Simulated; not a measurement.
# YbNi5, a composed functional: a self-consistent calculation at fixed positions

Program: an electronic-structure code (development build), plane waves with its own PAW datasets. The cell is a known structure type with other elements put in, at an estimated volume. It was generated, and needn't be a real material.

## Input

Lengths are in Å, energies in eV and positions fractional. Keys for the starting density, mixing and convergence are left out.

```yaml
crystal:
  lattice:
    - [2.413956, 4.181094, 0.0]
    - [-2.413956, 4.181094, 0.0]
    - [0.0, 0.0, 3.90075]
  atoms:
    - { symbol: Yb, position: [0.0, 0.0, 0.0] }
    - { symbol: Ni, position: [0.3333, 0.3334, 0.0] }
    - { symbol: Ni, position: [0.6666, 0.6667, 0.0] }
    - { symbol: Ni, position: [0.5, 0.5, 0.5] }
    - { symbol: Ni, position: [0.5, 0.0, 0.5] }
    - { symbol: Ni, position: [0.0, 0.5, 0.5] }
kpoints:
  mp_grid: { grid: [4, 4, 5], shift: [0.0, 0.0, 0.0] }
magnetization:
  spin_polarized: false
scf:
  occupations: { method: fermi_dirac }
  lower_state_search: standard
hamiltonian:
  pseudopotentials: { kind: paw }
  xc: { exchange: r2scan, correlation: pbe }
basis:
  ecutwfc: 500
```

## Result

- Free energy: -43027.9155 eV per cell, -7171.3193 eV per atom (its zero depends on the PAW datasets)
- Energy extrapolated to zero smearing: -43027.6971 eV per cell
- Valence electrons: 114
- k-points at the start of the run: 21
- Spin: not polarised

Electrons near each atom are the smooth valence density's integral over a sphere (radii in Å: Yb 1.40, Ni 1.38). The spheres may overlap, only waves up to 11 Å⁻¹ are summed, and the values aren't ionic charges.

| Atom | Electrons |
|---|---|
| Yb 1 | 22.16 |
| Ni 2 | 17.97 |
| Ni 3 | 17.97 |
| Ni 4 | 18.00 |
| Ni 5 | 17.99 |
| Ni 6 | 17.99 |

Long-wave Fourier components of the smooth valence density, as its integral over the cell times exp(-iG·r), in electrons:

| h k l | d, Å | Re | Im |
|---|---|---|---|
| 0 1 0 | 4.181 | -11.7 | 0.00 |
| 1 0 0 | 4.181 | -11.7 | 0.00 |
| 1 1 0 | 4.181 | -11.7 | 0.00 |
| 0 0 1 | 3.901 | 3.66 | 0.00 |
| 0 1 1 | 2.852 | 15.9 | 0.00 |
| 0 1 -1 | 2.852 | 15.9 | 0.00 |
| 1 0 1 | 2.852 | 15.9 | 0.00 |
| 1 0 -1 | 2.852 | 15.9 | 0.00 |
| 1 1 1 | 2.852 | 15.9 | 0.00 |
| 1 1 -1 | 2.852 | 15.9 | 0.00 |
| 1 -1 0 | 2.414 | 26.1 | 0.02 |
| 1 2 0 | 2.414 | 26.1 | -0.01 |
| 2 1 0 | 2.414 | 26.1 | 0.01 |
| 0 2 0 | 2.091 | 34.1 | 0.01 |

This state isn't known to be the ground state.
